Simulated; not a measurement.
# Ag2CuHf, PBE with spin-orbit coupling: a self-consistent calculation at fixed positions

Program: an electronic-structure code (development build), plane waves with its own PAW datasets. The cell is a known structure type with other elements put in, then strained and with its atoms displaced. It was generated, and needn't be a real material.

## Input

Lengths are in Å, energies in eV and positions fractional. Keys for the starting density, mixing and convergence are left out.

```yaml
crystal:
  lattice:
    - [0.052782, 3.352317, 3.361513]
    - [3.398071, 0.002204, 3.41209]
    - [3.350994, 3.355818, 0.049281]
  atoms:
    - { symbol: Ag, position: [0.973952, 0.044222, 0.002265] }
    - { symbol: Ag, position: [0.809881, 0.701916, 0.738134] }
    - { symbol: Cu, position: [0.465872, 0.510191, 0.484333] }
    - { symbol: Hf, position: [0.205041, 0.259581, 0.274419] }
kpoints:
  mp_grid: { grid: [5, 5, 5], shift: [0.5, 0.5, 0.5] }
magnetization:
  noncollinear: true
  spin_orbit: true
scf:
  occupations: { method: fermi_dirac, width: 0.0579 }
hamiltonian:
  pseudopotentials: { kind: paw_fr }
  xc: pbe
basis:
  ecutwfc: 420
```

## Result

- Free energy: -37550.6281 eV per cell, -9387.6570 eV per atom (its zero depends on the PAW datasets)
- Energy extrapolated to zero smearing: -37550.6110 eV per cell
- Valence electrons: 83
- k-points at the start of the run: 63
- Spin: spinor wavefunctions, with every site's spin moment under 0.01 μB

Electrons near each atom are the smooth valence density's integral over a sphere (radii in Å: Ag 1.40, Cu 1.40, Hf 1.40). The spheres may overlap, only waves up to 11 Å⁻¹ are summed, and the values aren't ionic charges.

| Atom | Electrons |
|---|---|
| Ag 1 | 18.20 |
| Ag 2 | 18.14 |
| Cu 3 | 18.46 |
| Hf 4 | 23.71 |

Long-wave Fourier components of the smooth valence density, as its integral over the cell times exp(-iG·r), in electrons:

| h k l | d, Å | Re | Im |
|---|---|---|---|
| 1 1 1 | 3.913 | -2.33 | -0.70 |
| 0 1 0 | 3.910 | -7.48 | -8.87 |
| 0 0 1 | 3.837 | -5.44 | -6.76 |
| 1 0 0 | 3.832 | 9.72 | -6.42 |
| 1 1 0 | 3.361 | -3.02 | -2.35 |
| 1 0 1 | 3.353 | -3.35 | 8.39 |
| 0 1 1 | 3.347 | -2.42 | -4.45 |
| 1 2 1 | 2.408 | 46.7 | 1.49 |
| 0 1 -1 | 2.374 | 46.8 | -1.09 |
| 2 1 1 | 2.373 | 44.7 | 7.29 |
| 1 1 2 | 2.371 | 46.7 | 2.46 |
| 1 -1 0 | 2.367 | 43.0 | 6.32 |
| 1 0 -1 | 2.337 | 44.4 | 4.88 |
| 2 2 1 | 2.042 | 1.88 | -9.94 |

This state isn't known to be the ground state.
